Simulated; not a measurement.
# F11NaZr2Ag, PBEsol: a self-consistent calculation at fixed positions

Program: an electronic-structure code (development build), plane waves with its own PAW datasets. The cell is a slab in vacuum. It was generated, and needn't be a real material.

## Input

Lengths are in Å, energies in eV and positions fractional. Keys for the starting density, mixing and convergence are left out.

```yaml
crystal:
  lattice:
    - [5.743204, 0.0, 0.0]
    - [-1.684445, -5.668992, 0.0]
    - [0.0, 0.0, 18.885146]
  atoms:
    - { symbol: F, position: [0.4561, 0.585633, 0.201874] }
    - { symbol: F, position: [0.053796, 0.042567, 0.314736] }
    - { symbol: F, position: [0.418973, 0.265864, 0.065263] }
    - { symbol: F, position: [0.741253, 0.633119, 0.06302] }
    - { symbol: Na, position: [0.079662, 0.970439, 0.068758] }
    - { symbol: F, position: [0.750606, 0.312845, 0.254664] }
    - { symbol: F, position: [0.366765, 0.072606, 0.182442] }
    - { symbol: F, position: [0.133012, 0.525506, 0.326509] }
    - { symbol: Zr, position: [0.65874, 0.391817, 0.154547] }
    - { symbol: Zr, position: [0.840676, 0.208113, 0.363949] }
    - { symbol: F, position: [0.841409, 0.178518, 0.108265] }
    - { symbol: F, position: [0.294971, 0.729597, 0.025859] }
    - { symbol: F, position: [0.565154, 0.93909, 0.346697] }
    - { symbol: F, position: [0.946758, 0.683314, 0.174941] }
    - { symbol: Ag, position: [0.241485, 0.778026, 0.25641] }
kpoints:
  mp_grid: { grid: [3, 3, 1], shift: [0.0, 0.5, 0.0] }
magnetization:
  spin_polarized: false
scf:
  occupations: { method: fermi_dirac }
  lower_state_search: "off"
hamiltonian:
  pseudopotentials: { kind: paw }
  xc: pbesol
basis:
  ecutwfc: 420
```

## Result

- Free energy: -26064.4633 eV per cell, -1737.6309 eV per atom (its zero depends on the PAW datasets)
- Energy extrapolated to zero smearing: -26064.2259 eV per cell
- Valence electrons: 129
- k-points at the start of the run: 5
- Spin: not polarised

Electrons near each atom are the smooth valence density's integral over a sphere (radii in Å: F 0.96, Na 1.40, Zr 1.40, Ag 1.40). The spheres may overlap, only waves up to 11 Å⁻¹ are summed, and the values aren't ionic charges.

| Atom | Electrons |
|---|---|
| F 1 | 6.71 |
| F 2 | 6.65 |
| F 3 | 6.60 |
| F 4 | 6.57 |
| Na 5 | 8.34 |
| F 6 | 6.70 |
| F 7 | 6.66 |
| F 8 | 6.70 |
| Zr 9 | 10.16 |
| Zr 10 | 10.06 |
| F 11 | 6.68 |
| F 12 | 6.42 |
| F 13 | 6.69 |
| F 14 | 6.69 |
| Ag 15 | 18.05 |

Long-wave Fourier components of the smooth valence density, as the integral over the cell of the density times exp(-iG·r), in electrons:

| h k l | d, Å | Re | Im |
|---|---|---|---|
| 0 0 1 | 18.885 | 29.8 | -96.3 |
| 0 0 2 | 9.443 | -32.6 | -20.7 |
| 0 0 3 | 6.295 | 12.3 | -4.48 |
| 0 1 0 | 5.669 | 3.85 | 4.46 |
| 1 0 0 | 5.505 | 3.38 | -4.98 |
| 0 1 1 | 5.430 | -1.78 | 2.89 |
| 0 1 -1 | 5.430 | -8.66 | 6.90 |
| 1 0 1 | 5.285 | -10.5 | -5.35 |
| 1 0 -1 | 5.285 | -1.92 | 0.80 |
| 0 1 2 | 4.860 | 3.40 | 3.10 |
| 0 1 -2 | 4.860 | 1.61 | -15.8 |
| 1 0 2 | 4.756 | 2.75 | 17.1 |
| 1 0 -2 | 4.756 | -4.41 | -1.70 |
| 0 0 4 | 4.721 | -2.66 | -25.1 |

This state isn't known to be the ground state.
